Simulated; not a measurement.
# Ca2Al2F10, a composed functional: a self-consistent calculation at fixed positions

Program: an electronic-structure code (development build), plane waves with its own PAW datasets. The cell is strained, with displaced atoms. It was generated, and needn't be a real material.

## Input

Lengths are in Å, energies in eV and positions fractional. Keys for the starting density, mixing and convergence are left out.

```yaml
crystal:
  lattice:
    - [4.362773, 3.19221, 0.100177]
    - [4.367675, -3.198972, 0.064593]
    - [2.991128, -0.039921, -6.809874]
  atoms:
    - { symbol: Ca, position: [0.545977, 0.455269, 0.751442] }
    - { symbol: Ca, position: [0.452116, 0.527754, 0.236078] }
    - { symbol: Al, position: [0.017787, 0.979589, 0.994404] }
    - { symbol: Al, position: [0.004919, 0.021723, 0.499899] }
    - { symbol: F, position: [0.952847, 0.114128, 0.748518] }
    - { symbol: F, position: [0.013488, 0.984755, 0.257497] }
    - { symbol: F, position: [0.714293, 0.31302, 0.020011] }
    - { symbol: F, position: [0.686798, 0.305508, 0.449672] }
    - { symbol: F, position: [0.265792, 0.745037, 0.991404] }
    - { symbol: F, position: [0.283052, 0.74743, 0.513306] }
    - { symbol: F, position: [0.73973, 0.803398, 0.127331] }
    - { symbol: F, position: [0.227095, 0.239968, 0.386061] }
    - { symbol: F, position: [0.251879, 0.180559, 0.904264] }
    - { symbol: F, position: [0.778482, 0.790355, 0.629097] }
kpoints:
  mp_grid: { grid: [4, 4, 3], shift: [0.0, 0.0, 0.5] }
magnetization:
  spin_polarized: false
scf:
  occupations: { method: fermi_dirac }
  lower_state_search: "off"
hamiltonian:
  pseudopotentials: { kind: paw }
  xc: { exchange: r2scan, correlation: pbesol }
basis:
  ecutwfc: 500
```

## Result

- Free energy: -12873.4452 eV per cell, -919.5318 eV per atom (its zero depends on the PAW datasets)
- Energy extrapolated to zero smearing: -12873.4452 eV per cell
- Valence electrons: 96
- k-points at the start of the run: 26
- Spin: not polarised

Electrons near each atom are the smooth valence density's integral over a sphere (radii in Å: Ca 1.40, Al 1.40, F 0.96). The spheres may overlap, only waves up to 11 Å⁻¹ are summed, and the values aren't ionic charges.

| Atom | Electrons |
|---|---|
| Ca 1 | 8.38 |
| Ca 2 | 8.67 |
| Al 3 | 5.06 |
| Al 4 | 3.91 |
| F 5 | 6.83 |
| F 6 | 6.83 |
| F 7 | 6.80 |
| F 8 | 6.80 |
| F 9 | 6.93 |
| F 10 | 6.82 |
| F 11 | 6.79 |
| F 12 | 6.84 |
| F 13 | 6.84 |
| F 14 | 6.79 |

Long-wave Fourier components of the smooth valence density, as its integral over the cell times exp(-iG·r), in electrons:

| h k l | d, Å | Re | Im |
|---|---|---|---|
| 0 0 1 | 6.865 | 1.24 | -2.63 |
| 1 0 0 | 5.015 | -3.55 | 0.61 |
| 0 1 0 | 5.000 | 1.25 | -3.53 |
| 0 1 1 | 4.623 | 4.33 | 0.71 |
| 1 0 1 | 4.585 | -4.86 | 0.89 |
| 1 1 1 | 4.265 | 3.80 | -3.61 |
| 1 1 0 | 4.030 | 28.2 | -3.75 |
| 1 0 -1 | 3.666 | 2.08 | -1.05 |
| 0 1 -1 | 3.636 | -2.34 | -0.42 |
| 0 0 2 | 3.432 | 1.86 | 0.77 |
| 1 1 2 | 3.318 | 4.44 | -0.39 |
| 0 1 2 | 3.227 | 23.1 | 2.74 |
| 1 0 2 | 3.197 | 16.3 | -5.45 |
| 1 -1 0 | 3.195 | 21.5 | -1.41 |

This state isn't known to be the ground state.
